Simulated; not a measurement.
# BiMn, HSE06: a self-consistent calculation at fixed positions

Program: an electronic-structure code (development build), plane waves with its own PAW datasets. The cell is a known structure type with other elements put in, at an estimated volume. It was generated, and needn't be a real material.

## Input

Lengths are in Å, energies in eV and positions fractional. Keys for the starting density, mixing and convergence are left out.

```yaml
crystal:
  lattice:
    - [0.0, 2.945841, 2.945841]
    - [2.945841, 0.0, 2.945841]
    - [2.945841, 2.945841, 0.0]
  atoms:
    - { symbol: Bi, position: [0.0, 0.0, 0.0] }
    - { symbol: Mn, position: [0.5, 0.5, 0.5] }
kpoints:
  mp_grid: { grid: [3, 3, 3], shift: [0, 0, 0] }
magnetization:
  spin_polarized: false
scf:
  occupations: { method: fermi_dirac, width: 0.1453 }
hamiltonian:
  pseudopotentials: { kind: paw }
  xc: hse06
basis:
  ecutwfc: 420
```

## Result

The hybrid ran on the mesh above. Its free energy and density were then corrected to a 5×5×5 mesh, by adding the change that a PBE run showed between the two meshes.

- Free energy: -16293.5916 eV per cell, -8146.7958 eV per atom (its zero depends on the PAW datasets)
- Valence electrons: 30
- k-points at the start of the run: 4
- Spin: not polarised

Electrons near each atom are the smooth valence density's integral over a sphere (radii in Å: Bi 1.40, Mn 1.40). The spheres may overlap, only waves up to 11 Å⁻¹ are summed, and the values aren't ionic charges.

| Atom | Electrons |
|---|---|
| Bi 1 | 12.83 |
| Mn 2 | 14.04 |

Long-wave Fourier components of the smooth valence density, as the integral over the cell of the density times exp(-iG·r), in electrons:

| h k l | d, Å | Re | Im |
|---|---|---|---|
| 0 0 1 | 3.402 | -2.23 | 0.00 |
| 0 1 0 | 3.402 | -2.23 | 0.00 |
| 1 0 0 | 3.402 | -2.23 | 0.00 |
| 1 1 1 | 3.402 | -2.23 | 0.00 |
| 0 1 1 | 2.946 | 17.9 | 0.00 |
| 1 0 1 | 2.946 | 17.9 | 0.00 |
| 1 1 0 | 2.946 | 17.9 | 0.00 |
| 0 1 -1 | 2.083 | 12.6 | 0.00 |
| 1 0 -1 | 2.083 | 12.6 | 0.00 |
| 1 1 2 | 2.083 | 12.6 | 0.00 |
| 1 2 1 | 2.083 | 12.6 | 0.00 |
| 1 -1 0 | 2.083 | 12.6 | 0.00 |
| 2 1 1 | 2.083 | 12.6 | 0.00 |
| 0 1 2 | 1.776 | -3.21 | 0.00 |

A later search on this cell and these settings reached a state 352 meV per atom lower, so the state above isn't the ground state. Spin polarisation was switched off, and a magnetic state may lie much lower.
